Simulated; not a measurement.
# Pt2Lu2, BLYP: a self-consistent calculation at fixed positions

Program: an electronic-structure code (development build), plane waves with its own PAW datasets. The cell is a known structure type with other elements put in, at an estimated volume. It was generated, and needn't be a real material.

## Input

Lengths are in Å, energies in eV and positions fractional. Keys for the starting density, mixing and convergence are left out.

```yaml
crystal:
  lattice:
    - [3.740575, 0.0, 0.0]
    - [1.870287, -5.222262, 0.0]
    - [0.0, 0.0, -4.349237]
  atoms:
    - { symbol: Pt, position: [0.414, 0.172, 0.75] }
    - { symbol: Pt, position: [0.586, 0.828, 0.25] }
    - { symbol: Lu, position: [0.1362, 0.7276, 0.75] }
    - { symbol: Lu, position: [0.8638, 0.2724, 0.25] }
kpoints:
  mp_grid: { grid: [5, 4, 4], shift: [0.0, 0.0, 0.0] }
magnetization:
  spin_polarized: false
scf:
  occupations: { method: tetrahedron }
  lower_state_search: "off"
hamiltonian:
  pseudopotentials: { kind: paw }
  xc: blyp
basis:
  ecutwfc: 420
```

## Result

- Free energy: -54615.4944 eV per cell, -13653.8736 eV per atom (its zero depends on the PAW datasets)
- Valence electrons: 86
- k-points at the start of the run: 33
- Spin: not polarised

Electrons near each atom are the smooth valence density's integral over a sphere (radii in Å: Pt 1.40, Lu 1.40). The spheres may overlap, only waves up to 11 Å⁻¹ are summed, and the values aren't ionic charges.

| Atom | Electrons |
|---|---|
| Pt 1 | 17.13 |
| Pt 2 | 17.13 |
| Lu 3 | 22.93 |
| Lu 4 | 22.93 |

Long-wave Fourier components of the smooth valence density, as the integral over the cell of the density times exp(-iG·r), in electrons:

| h k l | d, Å | Re | Im |
|---|---|---|---|
| 0 1 0 | 5.222 | 8.16 | 0.00 |
| 1 1 0 | 3.522 | 3.17 | 0.00 |
| 1 0 0 | 3.522 | 3.18 | 0.00 |
| 0 1 1 | 3.342 | -14.9 | 0.00 |
| 0 1 -1 | 3.342 | 14.9 | 0.00 |
| 1 0 1 | 2.737 | 34.8 | 0.00 |
| 1 0 -1 | 2.737 | -34.8 | 0.00 |
| 1 1 1 | 2.737 | -34.8 | 0.00 |
| 1 1 -1 | 2.737 | 34.8 | 0.00 |
| 0 2 0 | 2.611 | -40.8 | 0.00 |
| 1 2 0 | 2.549 | -24.9 | 0.00 |
| 1 -1 0 | 2.549 | -24.9 | 0.00 |
| 0 2 1 | 2.239 | 20.4 | 0.00 |
| 0 2 -1 | 2.239 | -20.4 | 0.00 |

This state isn't known to be the ground state.
